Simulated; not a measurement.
# RuLa, r2SCAN: a self-consistent calculation at fixed positions

Program: an electronic-structure code (development build), plane waves with its own PAW datasets. The system is an isolated atom, molecule or cluster in a periodic box.

## Input

Lengths are in Å, energies in eV and positions fractional. Keys for the starting density, mixing and convergence are left out.

```yaml
crystal:
  lattice:
    - [15.294776, 0.0, 0.0]
    - [0.0, 11.850725, 0.0]
    - [0.0, 0.0, 10.262645]
  atoms:
    - { symbol: Ru, position: [0.956373, 0.921267, 0.282212] }
    - { symbol: La, position: [0.213268, 0.720677, 0.406892] }
kpoints:
  mp_grid: { grid: [1, 1, 1], shift: [0.0, 0.0, 0.0] }
magnetization:
  spin_polarized: false
scf:
  occupations: { method: fermi_dirac }
  lower_state_search: "off"
hamiltonian:
  pseudopotentials: { kind: paw }
  xc: r2scan
basis:
  ecutwfc: 500
```

## Result

- Free energy: -12142.4851 eV per cell, -6071.2426 eV per atom (its zero depends on the PAW datasets)
- Energy extrapolated to zero smearing: -12142.1657 eV per cell
- Valence electrons: 27
- k-points at the start of the run: 1
- Spin: not polarised

Electrons near each atom are the smooth valence density's integral over a sphere (radii in Å: Ru 1.40, La 1.40). The spheres may overlap, only waves up to 11 Å⁻¹ are summed, and the values aren't ionic charges.

| Atom | Electrons |
|---|---|
| Ru 1 | 14.57 |
| La 2 | 8.02 |

Long-wave Fourier components of the smooth valence density, as its integral over the cell times exp(-iG·r), in electrons:

| h k l | d, Å | Re | Im |
|---|---|---|---|
| 1 0 0 | 15.295 | 17.6 | -5.77 |
| 0 1 0 | 11.851 | 11.9 | 17.1 |
| 0 0 1 | 10.263 | -11.1 | -20.3 |
| 1 1 0 | 9.368 | 19.5 | 14.4 |
| 1 -1 0 | 9.368 | 5.36 | -3.93 |
| 1 0 1 | 8.522 | -5.70 | -8.75 |
| 1 0 -1 | 8.522 | -3.72 | 21.9 |
| 0 1 1 | 7.758 | 10.4 | -20.5 |
| 0 1 -1 | 7.758 | -13.0 | 3.18 |
| 2 0 0 | 7.647 | 4.73 | 3.58 |
| 1 1 1 | 6.919 | 3.21 | -19.3 |
| 1 1 -1 | 6.919 | -20.3 | 9.61 |
| 1 -1 1 | 6.919 | 0.75 | -8.03 |
| 1 -1 -1 | 6.919 | 7.59 | 10.2 |

This state isn't known to be the ground state.
